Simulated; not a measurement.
# Ni6MgAs4, PBE: a self-consistent calculation at fixed positions

Program: an electronic-structure code (development build), plane waves with its own PAW datasets. The cell is a known structure type with other elements put in, then strained and with its atoms displaced. It was generated, and needn't be a real material.

## Input

Lengths are in Å, energies in eV and positions fractional. Keys for the starting density, mixing and convergence are left out.

```yaml
crystal:
  lattice:
    - [3.445283, 5.969579, 0.000738]
    - [-3.446265, 5.970145, -0.000813]
    - [0.000793, -2.2e-05, 3.531621]
  atoms:
    - { symbol: Ni, position: [0.522793, 0.947099, 0.028522] }
    - { symbol: Ni, position: [0.912109, 0.575026, 0.959522] }
    - { symbol: Ni, position: [0.556837, 0.517241, 0.990736] }
    - { symbol: Ni, position: [0.183411, 0.612356, 0.496963] }
    - { symbol: Ni, position: [0.598818, 0.174945, 0.522361] }
    - { symbol: Ni, position: [0.197844, 0.224387, 0.483125] }
    - { symbol: Mg, position: [0.984587, 0.004987, 0.004231] }
    - { symbol: As, position: [0.803957, 0.385581, 0.516436] }
    - { symbol: As, position: [0.348731, 0.819699, 0.491337] }
    - { symbol: As, position: [0.795518, 0.807025, 0.489023] }
    - { symbol: As, position: [0.336871, 0.331494, 0.994063] }
kpoints:
  mp_grid: { grid: [3, 3, 5], shift: [0.0, 0.0, 0.5] }
magnetization:
  spin_polarized: false
scf:
  occupations: { method: fermi_dirac }
  lower_state_search: "off"
hamiltonian:
  pseudopotentials: { kind: paw }
  xc: pbe
basis:
  ecutwfc: 420
```

## Result

- Free energy: -56389.0789 eV per cell, -5126.2799 eV per atom (its zero depends on the PAW datasets)
- Energy extrapolated to zero smearing: -56388.9779 eV per cell
- Valence electrons: 178
- k-points at the start of the run: 23
- Spin: not polarised

Electrons near each atom are the smooth valence density's integral over a sphere (radii in Å: Ni 1.38, Mg 1.40, As 1.40). The spheres may overlap, only waves up to 11 Å⁻¹ are summed, and the values aren't ionic charges.

| Atom | Electrons |
|---|---|
| Ni 1 | 18.05 |
| Ni 2 | 18.12 |
| Ni 3 | 17.94 |
| Ni 4 | 18.03 |
| Ni 5 | 18.10 |
| Ni 6 | 18.04 |
| Mg 7 | 8.88 |
| As 8 | 14.47 |
| As 9 | 14.38 |
| As 10 | 14.76 |
| As 11 | 14.73 |

Long-wave Fourier components of the smooth valence density, as its integral over the cell times exp(-iG·r), in electrons:

| h k l | d, Å | Re | Im |
|---|---|---|---|
| 1 1 0 | 5.970 | -22.4 | 8.86 |
| 0 1 0 | 5.969 | -15.4 | -1.78 |
| 1 0 0 | 5.968 | -16.9 | -0.37 |
| 0 0 1 | 3.532 | -15.0 | 2.15 |
| 1 2 0 | 3.447 | -8.18 | 3.56 |
| 2 1 0 | 3.446 | -3.75 | 0.10 |
| 1 -1 0 | 3.446 | -9.09 | -9.34 |
| 0 1 -1 | 3.040 | -10.5 | 14.6 |
| 1 0 1 | 3.040 | -17.3 | 14.9 |
| 1 1 -1 | 3.040 | -5.11 | -10.0 |
| 1 1 1 | 3.040 | -8.25 | -7.09 |
| 0 1 1 | 3.039 | -7.04 | 0.55 |
| 1 0 -1 | 3.039 | -7.46 | 9.75 |
| 2 2 0 | 2.985 | 9.49 | -13.7 |

This state isn't known to be the ground state.
